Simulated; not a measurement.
# K2Sn2Si2, PBE: a self-consistent calculation at fixed positions

Program: an electronic-structure code (development build), plane waves with its own PAW datasets. The cell is a known structure type with other elements put in, then strained and with its atoms displaced. It was generated, and needn't be a real material.

## Input

Lengths are in Å, energies in eV and positions fractional. Keys for the starting density, mixing and convergence are left out.

```yaml
crystal:
  lattice:
    - [4.020332, -0.000963, 0.00467]
    - [-2.011, 3.475133, 0.00344]
    - [0.014592, 0.020835, 12.54446]
  atoms:
    - { symbol: K, position: [0.395624, 0.662617, 0.041029] }
    - { symbol: K, position: [0.610126, 0.349883, 0.500869] }
    - { symbol: Sn, position: [0.99129, 0.03802, 0.287325] }
    - { symbol: Sn, position: [0.961157, 0.991512, 0.77866] }
    - { symbol: Si, position: [0.337999, 0.710878, 0.670692] }
    - { symbol: Si, position: [0.703865, 0.389444, 0.161565] }
kpoints:
  mp_grid: { grid: [5, 5, 2], shift: [0.0, 0.5, 0.5] }
magnetization:
  spin_polarized: false
scf:
  occupations: { method: fermi_dirac, width: 0.0411 }
  lower_state_search: "off"
hamiltonian:
  pseudopotentials: { kind: paw }
  xc: pbe
basis:
  ecutwfc: 420
```

## Result

- Free energy: -16393.4978 eV per cell, -2732.2496 eV per atom (its zero depends on the PAW datasets)
- Energy extrapolated to zero smearing: -16393.4866 eV per cell
- Valence electrons: 54
- k-points at the start of the run: 25
- Spin: not polarised

Electrons near each atom are the smooth valence density's integral over a sphere (radii in Å: K 1.40, Sn 1.40, Si 1.40). The spheres may overlap, only waves up to 11 Å⁻¹ are summed, and the values aren't ionic charges.

| Atom | Electrons |
|---|---|
| K 1 | 8.02 |
| K 2 | 7.89 |
| Sn 3 | 12.21 |
| Sn 4 | 12.25 |
| Si 5 | 3.17 |
| Si 6 | 3.19 |

Long-wave Fourier components of the smooth valence density, as its integral over the cell times exp(-iG·r), in electrons:

| h k l | d, Å | Re | Im |
|---|---|---|---|
| 0 0 1 | 12.544 | -0.81 | -1.90 |
| 0 0 2 | 6.272 | -11.0 | 0.60 |
| 0 0 3 | 4.181 | -0.43 | -5.74 |
| 1 -1 0 | 3.481 | 15.1 | 4.01 |
| 1 0 0 | 3.479 | 7.92 | 3.07 |
| 0 1 0 | 3.475 | 10.2 | -0.96 |
| 1 0 1 | 3.356 | -0.66 | -4.56 |
| 1 -1 1 | 3.354 | -0.26 | 9.38 |
| 1 -1 -1 | 3.354 | -0.74 | 9.28 |
| 0 1 1 | 3.351 | -3.72 | 10.1 |
| 1 0 -1 | 3.349 | -0.11 | -5.78 |
| 0 1 -1 | 3.346 | 2.91 | 6.75 |
| 0 0 4 | 3.136 | 17.8 | -15.0 |
| 1 0 2 | 3.047 | -24.0 | 7.76 |

This state isn't known to be the ground state.
